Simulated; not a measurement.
# Zr2Cd6, PBE: a self-consistent calculation at fixed positions

Program: an electronic-structure code (development build), plane waves with its own PAW datasets. The cell is a known structure type with other elements put in, at an estimated volume. It was generated, and needn't be a real material.

## Input

Lengths are in Å, energies in eV and positions fractional. Keys for the starting density, mixing and convergence are left out.

```yaml
crystal:
  lattice:
    - [3.10316, 5.374828, 0.0]
    - [-3.10316, 5.374828, 0.0]
    - [0.0, 0.0, 5.684134]
  atoms:
    - { symbol: Zr, position: [0.0, 0.0, 0.0] }
    - { symbol: Zr, position: [0.0, 0.0, 0.5] }
    - { symbol: Cd, position: [0.325, 0.675, 0.25] }
    - { symbol: Cd, position: [0.325, 0.0, 0.75] }
    - { symbol: Cd, position: [0.0, 0.325, 0.25] }
    - { symbol: Cd, position: [0.675, 0.325, 0.75] }
    - { symbol: Cd, position: [0.675, 0.0, 0.25] }
    - { symbol: Cd, position: [0.0, 0.675, 0.75] }
kpoints:
  mp_grid: { grid: [4, 4, 3], shift: [0.0, 0.0, 0.5] }
magnetization:
  spin_polarized: false
scf:
  occupations: { method: fermi_dirac, width: 0.0102 }
  lower_state_search: "off"
hamiltonian:
  pseudopotentials: { kind: paw }
  xc: pbe
basis:
  ecutwfc: 420
```

## Result

- Free energy: -57882.6188 eV per cell, -7235.3273 eV per atom (its zero depends on the PAW datasets)
- Energy extrapolated to zero smearing: -57882.6170 eV per cell
- Valence electrons: 144
- k-points at the start of the run: 8
- Spin: not polarised

Electrons near each atom are the smooth valence density's integral over a sphere (radii in Å: Zr 1.40, Cd 1.40). The spheres may overlap, only waves up to 11 Å⁻¹ are summed, and the values aren't ionic charges.

| Atom | Electrons |
|---|---|
| Zr 1 | 10.96 |
| Zr 2 | 10.96 |
| Cd 3 | 18.97 |
| Cd 4 | 18.97 |
| Cd 5 | 18.97 |
| Cd 6 | 18.97 |
| Cd 7 | 18.97 |
| Cd 8 | 18.97 |

Long-wave Fourier components of the smooth valence density, as its integral over the cell times exp(-iG·r), in electrons:

| h k l | d, Å | Re | Im |
|---|---|---|---|
| 0 1 0 | 5.375 | 22.1 | 0.00 |
| 1 0 0 | 5.375 | 22.1 | 0.00 |
| 1 1 0 | 5.375 | 22.1 | 0.00 |
| 1 2 0 | 3.103 | -28.6 | 0.00 |
| 1 -1 0 | 3.103 | -28.6 | 0.00 |
| 2 1 0 | 3.103 | -28.6 | 0.00 |
| 0 0 2 | 2.842 | -66.4 | 0.00 |
| 1 -1 1 | 2.724 | 64.7 | 0.00 |
| 1 -1 -1 | 2.724 | -64.7 | 0.00 |
| 1 2 1 | 2.724 | 64.7 | 0.00 |
| 1 2 -1 | 2.724 | -64.7 | 0.00 |
| 2 1 1 | 2.724 | -64.7 | 0.00 |
| 2 1 -1 | 2.724 | 64.7 | 0.00 |
| 0 2 0 | 2.687 | 5.75 | 0.00 |

This state isn't known to be the ground state.
